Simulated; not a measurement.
# Ga4Cl4Te4, r2SCAN: a self-consistent calculation at fixed positions

Program: an electronic-structure code (development build), plane waves with its own PAW datasets. The cell is strained, with displaced atoms. It was generated, and needn't be a real material.

## Input

Lengths are in Å, energies in eV and positions fractional. Keys for the starting density, mixing and convergence are left out.

```yaml
crystal:
  lattice:
    - [5.920636, 0.017348, -0.040113]
    - [0.042885, 14.562423, 0.092027]
    - [-0.027981, 0.025968, 4.069576]
  atoms:
    - { symbol: Ga, position: [0.035789, 0.323202, 0.98562] }
    - { symbol: Ga, position: [0.018364, 0.682252, 0.024099] }
    - { symbol: Ga, position: [0.529704, 0.180872, 0.352547] }
    - { symbol: Ga, position: [0.556055, 0.816071, 0.510075] }
    - { symbol: Cl, position: [0.318883, 0.397326, 0.030665] }
    - { symbol: Cl, position: [0.749855, 0.562288, 0.055491] }
    - { symbol: Cl, position: [0.802979, 0.053333, 0.528973] }
    - { symbol: Cl, position: [0.219149, 0.929268, 0.532198] }
    - { symbol: Te, position: [0.214576, 0.162977, 0.038466] }
    - { symbol: Te, position: [0.746356, 0.841815, 0.015001] }
    - { symbol: Te, position: [0.756619, 0.354902, 0.510444] }
    - { symbol: Te, position: [0.273199, 0.627322, 0.488536] }
kpoints:
  mp_grid: { grid: [3, 2, 5], shift: [0.0, 0.5, 0.5] }
magnetization:
  spin_polarized: false
scf:
  occupations: { method: fermi_dirac }
  lower_state_search: "off"
hamiltonian:
  pseudopotentials: { kind: paw }
  xc: r2scan
basis:
  ecutwfc: 500
```

## Result

- Free energy: -47480.2021 eV per cell, -3956.6835 eV per atom (its zero depends on the PAW datasets)
- Energy extrapolated to zero smearing: -47480.2019 eV per cell
- Valence electrons: 144
- k-points at the start of the run: 15
- Spin: not polarised

Electrons near each atom are the smooth valence density's integral over a sphere (radii in Å: Ga 1.40, Cl 1.28, Te 1.40). The spheres may overlap, only waves up to 11 Å⁻¹ are summed, and the values aren't ionic charges.

| Atom | Electrons |
|---|---|
| Ga 1 | 12.45 |
| Ga 2 | 11.91 |
| Ga 3 | 11.90 |
| Ga 4 | 12.12 |
| Cl 5 | 6.39 |
| Cl 6 | 6.19 |
| Cl 7 | 6.13 |
| Cl 8 | 6.12 |
| Te 9 | 14.27 |
| Te 10 | 14.25 |
| Te 11 | 14.07 |
| Te 12 | 14.05 |

Long-wave Fourier components of the smooth valence density, as its integral over the cell times exp(-iG·r), in electrons:

| h k l | d, Å | Re | Im |
|---|---|---|---|
| 0 1 0 | 14.561 | -3.34 | -1.94 |
| 0 2 0 | 7.281 | -32.0 | 2.62 |
| 1 0 0 | 5.920 | 2.50 | 2.83 |
| 1 1 0 | 5.496 | -17.5 | 1.76 |
| 1 -1 0 | 5.473 | -5.31 | 6.96 |
| 0 3 0 | 4.854 | 0.36 | 3.72 |
| 1 2 0 | 4.607 | -30.6 | -2.41 |
| 1 -2 0 | 4.580 | 31.4 | 1.26 |
| 0 0 1 | 4.069 | 3.44 | -12.9 |
| 0 1 1 | 3.932 | -10.8 | -5.31 |
| 0 1 -1 | 3.906 | 1.31 | -3.34 |
| 1 3 0 | 3.765 | 44.6 | -8.96 |
| 1 -3 0 | 3.743 | 24.8 | -7.59 |
| 0 4 0 | 3.640 | -43.8 | -5.76 |

This state isn't known to be the ground state.
